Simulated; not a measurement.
# In2Sb4S8Br2, r2SCAN: a self-consistent calculation at fixed positions

Program: an electronic-structure code (development build), plane waves with its own PAW datasets. The cell is strained, with displaced atoms. It was generated, and needn't be a real material.

## Input

Lengths are in Å, energies in eV and positions fractional. Keys for the starting density, mixing and convergence are left out.

```yaml
crystal:
  lattice:
    - [0.020684, 3.842808, 0.029464]
    - [10.011932, -1.867442, -0.061299]
    - [-4.326179, 1.820198, -10.143144]
  atoms:
    - { symbol: In, position: [0.340967, 0.102209, 0.433429] }
    - { symbol: In, position: [0.674988, 0.898061, 0.566727] }
    - { symbol: Sb, position: [0.038694, 0.310481, 0.213687] }
    - { symbol: Sb, position: [0.977907, 0.698669, 0.7835] }
    - { symbol: Sb, position: [0.700138, 0.324775, 0.907166] }
    - { symbol: Sb, position: [0.28587, 0.683016, 0.088956] }
    - { symbol: S, position: [0.207739, 0.08371, 0.653801] }
    - { symbol: S, position: [0.784359, 0.921819, 0.344003] }
    - { symbol: S, position: [0.299086, 0.503884, 0.874975] }
    - { symbol: S, position: [0.679051, 0.486034, 0.127321] }
    - { symbol: S, position: [0.104896, 0.173475, 0.975292] }
    - { symbol: S, position: [0.912807, 0.820766, 0.019072] }
    - { symbol: S, position: [0.456259, 0.132382, 0.210793] }
    - { symbol: S, position: [0.528587, 0.862532, 0.781426] }
    - { symbol: Br, position: [0.909567, 0.330195, 0.526592] }
    - { symbol: Br, position: [0.114403, 0.669294, 0.466551] }
kpoints:
  mp_grid: { grid: [5, 2, 2], shift: [0.5, 0.5, 0.5] }
magnetization:
  spin_polarized: false
scf:
  occupations: { method: fermi_dirac }
  lower_state_search: "off"
hamiltonian:
  pseudopotentials: { kind: paw }
  xc: r2scan
basis:
  ecutwfc: 500
```

## Result

- Free energy: -50060.3433 eV per cell, -3128.7715 eV per atom (its zero depends on the PAW datasets)
- Energy extrapolated to zero smearing: -50060.3433 eV per cell
- Valence electrons: 148
- k-points at the start of the run: 10
- Spin: not polarised

Electrons near each atom are the smooth valence density's integral over a sphere (radii in Å: In 1.40, Sb 1.40, S 1.32, Br 1.40). The spheres may overlap, only waves up to 11 Å⁻¹ are summed, and the values aren't ionic charges.

| Atom | Electrons |
|---|---|
| In 1 | 11.41 |
| In 2 | 11.39 |
| Sb 3 | 12.93 |
| Sb 4 | 13.01 |
| Sb 5 | 13.00 |
| Sb 6 | 12.99 |
| S 7 | 5.36 |
| S 8 | 5.36 |
| S 9 | 5.43 |
| S 10 | 5.41 |
| S 11 | 5.30 |
| S 12 | 5.36 |
| S 13 | 5.29 |
| S 14 | 5.36 |
| Br 15 | 6.09 |
| Br 16 | 6.09 |

Long-wave Fourier components of the smooth valence density, as its integral over the cell times exp(-iG·r), in electrons:

| h k l | d, Å | Re | Im |
|---|---|---|---|
| 0 0 1 | 10.177 | 9.78 | 0.20 |
| 0 1 0 | 9.236 | 2.43 | 0.16 |
| 0 1 -1 | 8.731 | -11.9 | -0.22 |
| 0 1 1 | 5.808 | -43.7 | 0.38 |
| 0 1 -2 | 5.438 | -5.36 | 0.46 |
| 0 0 2 | 5.088 | 8.88 | 0.13 |
| 0 2 -1 | 4.998 | -13.2 | 1.94 |
| 0 2 0 | 4.618 | -24.5 | 1.77 |
| 0 2 -2 | 4.366 | 3.57 | -1.47 |
| 0 1 2 | 3.867 | 15.2 | -0.44 |
| 1 0 0 | 3.766 | 10.3 | -2.11 |
| 1 -1 1 | 3.739 | 8.05 | -1.39 |
| 0 2 1 | 3.699 | -20.3 | -0.03 |
| 0 1 -3 | 3.680 | -18.5 | 2.10 |

This state isn't known to be the ground state.
